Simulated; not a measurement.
# W2Mn2F8, a composed functional: a self-consistent calculation at fixed positions

Program: an electronic-structure code (development build), plane waves with its own PAW datasets. The cell is a known structure type with other elements put in, at an estimated volume. It was generated, and needn't be a real material.

## Input

Lengths are in Å, energies in eV and positions fractional. Keys for the starting density, mixing and convergence are left out.

```yaml
crystal:
  lattice:
    - [4.92333348, 0.0, 0.0]
    - [0.75271993, 6.06913339, 0.0]
    - [-0.21322936, -0.12101189, 5.10725324]
  atoms:
    - { symbol: W, position: [0.02109, 0.17346, 0.25401] }
    - { symbol: W, position: [0.97891, 0.82654, 0.74599] }
    - { symbol: Mn, position: [0.4956, 0.6596, 0.2456] }
    - { symbol: Mn, position: [0.5044, 0.3404, 0.7544] }
    - { symbol: F, position: [0.251, 0.3543, 0.426] }
    - { symbol: F, position: [0.749, 0.6457, 0.574] }
    - { symbol: F, position: [0.217, 0.8825, 0.43] }
    - { symbol: F, position: [0.783, 0.1175, 0.57] }
    - { symbol: F, position: [0.734, 0.3803, 0.096] }
    - { symbol: F, position: [0.266, 0.6197, 0.904] }
    - { symbol: F, position: [0.783, 0.9075, 0.053] }
    - { symbol: F, position: [0.217, 0.0925, 0.947] }
kpoints:
  mp_grid: { grid: [4, 3, 4], shift: [0.5, 0.5, 0.0] }
magnetization:
  spin_polarized: false
scf:
  occupations: { method: cold, width: 0.0192 }
  lower_state_search: "off"
hamiltonian:
  pseudopotentials: { kind: paw }
  xc: { exchange: r2scan, correlation: pbe }
basis:
  ecutwfc: 500
```

## Result

- Free energy: -35063.3672 eV per cell, -2921.9473 eV per atom (its zero depends on the PAW datasets)
- Energy extrapolated to zero smearing: -35063.3670 eV per cell
- Valence electrons: 114
- k-points at the start of the run: 24
- Spin: not polarised

Electrons near each atom are the smooth valence density's integral over a sphere (radii in Å: W 1.40, Mn 1.40, F 0.96). The spheres may overlap, only waves up to 11 Å⁻¹ are summed, and the values aren't ionic charges.

| Atom | Electrons |
|---|---|
| W 1 | 13.07 |
| W 2 | 13.07 |
| Mn 3 | 14.37 |
| Mn 4 | 14.37 |
| F 5 | 6.84 |
| F 6 | 6.84 |
| F 7 | 6.82 |
| F 8 | 6.82 |
| F 9 | 6.83 |
| F 10 | 6.83 |
| F 11 | 6.82 |
| F 12 | 6.82 |

Long-wave Fourier components of the smooth valence density, as its integral over the cell times exp(-iG·r), in electrons:

| h k l | d, Å | Re | Im |
|---|---|---|---|
| 0 1 0 | 6.067 | -0.66 | 0.00 |
| 0 0 1 | 5.107 | -0.22 | 0.00 |
| 1 0 0 | 4.882 | -0.73 | 0.00 |
| 1 1 0 | 4.053 | 25.1 | 0.00 |
| 0 1 -1 | 3.954 | -0.03 | 0.00 |
| 0 1 1 | 3.862 | 0.57 | 0.00 |
| 1 0 -1 | 3.599 | 0.80 | 0.00 |
| 1 -1 0 | 3.595 | 26.4 | 0.00 |
| 1 0 1 | 3.463 | -4.44 | 0.00 |
| 1 1 -1 | 3.251 | 36.7 | 0.00 |
| 1 1 1 | 3.103 | -29.5 | 0.00 |
| 0 2 0 | 3.034 | -14.1 | 0.00 |
| 1 -1 -1 | 2.960 | -27.1 | 0.00 |
| 1 -1 1 | 2.920 | 24.9 | 0.00 |

This state isn't known to be the ground state.
